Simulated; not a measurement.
# Mn2Co2, HSE06: a self-consistent calculation at fixed positions

Program: an electronic-structure code (development build), plane waves with its own PAW datasets. The cell is a known structure type with other elements put in, at an estimated volume. It was generated, and needn't be a real material.

## Input

Lengths are in Å, energies in eV and positions fractional. Keys for the starting density, mixing and convergence are left out.

```yaml
crystal:
  lattice:
    - [1.42606, 2.470003, 0.0]
    - [-1.42606, 2.470003, 0.0]
    - [0.0, -1.646668, 7.4328]
  atoms:
    - { symbol: Mn, position: [0.3708, 0.3708, 0.1124] }
    - { symbol: Mn, position: [0.6292, 0.6292, 0.8876] }
    - { symbol: Co, position: [0.1276, 0.1276, 0.3828] }
    - { symbol: Co, position: [0.8724, 0.8724, 0.6172] }
kpoints:
  mp_grid: { grid: [4, 4, 1], shift: [0, 0, 0] }
magnetization:
  spin_polarized: false
scf:
  occupations: { method: gaussian, width: 0.0368 }
hamiltonian:
  pseudopotentials: { kind: paw }
  xc: hse06
basis:
  ecutwfc: 420
```

## Result

The hybrid ran on the mesh above. Its free energy and density were then corrected to a 7×7×3 mesh, by adding the change that a PBE run showed between the two meshes.

- Free energy: -18035.1160 eV per cell, -4508.7790 eV per atom (its zero depends on the PAW datasets)
- Valence electrons: 64
- k-points at the start of the run: 7
- Spin: not polarised

Electrons near each atom are the smooth valence density's integral over a sphere (radii in Å: Mn 1.40, Co 1.39). The spheres may overlap, only waves up to 11 Å⁻¹ are summed, and the values aren't ionic charges.

| Atom | Electrons |
|---|---|
| Mn 1 | 14.71 |
| Mn 2 | 14.71 |
| Co 3 | 16.56 |
| Co 4 | 16.56 |

Long-wave Fourier components of the smooth valence density, as its integral over the cell times exp(-iG·r), in electrons:

| h k l | d, Å | Re | Im |
|---|---|---|---|
| 0 0 1 | 7.433 | -2.54 | 0.00 |
| 0 0 2 | 3.716 | 6.43 | 0.00 |
| 0 0 3 | 2.478 | 4.14 | 0.00 |
| 0 1 0 | 2.455 | 3.19 | 0.00 |
| 1 1 -1 | 2.455 | 3.21 | 0.00 |
| 1 0 0 | 2.455 | 3.19 | 0.00 |
| 0 1 -1 | 2.412 | -1.70 | 0.00 |
| 1 0 -1 | 2.412 | -1.70 | 0.00 |
| 1 1 0 | 2.412 | -1.71 | 0.00 |
| 0 1 1 | 2.258 | -37.5 | 0.00 |
| 1 0 1 | 2.258 | -37.5 | 0.00 |
| 1 1 -2 | 2.258 | -37.5 | 0.00 |
| 0 1 -2 | 2.161 | -3.52 | 0.00 |
| 1 0 -2 | 2.161 | -3.52 | 0.00 |

A later search on this cell and these settings reached a state 145 meV per atom lower, so the state above isn't the ground state.
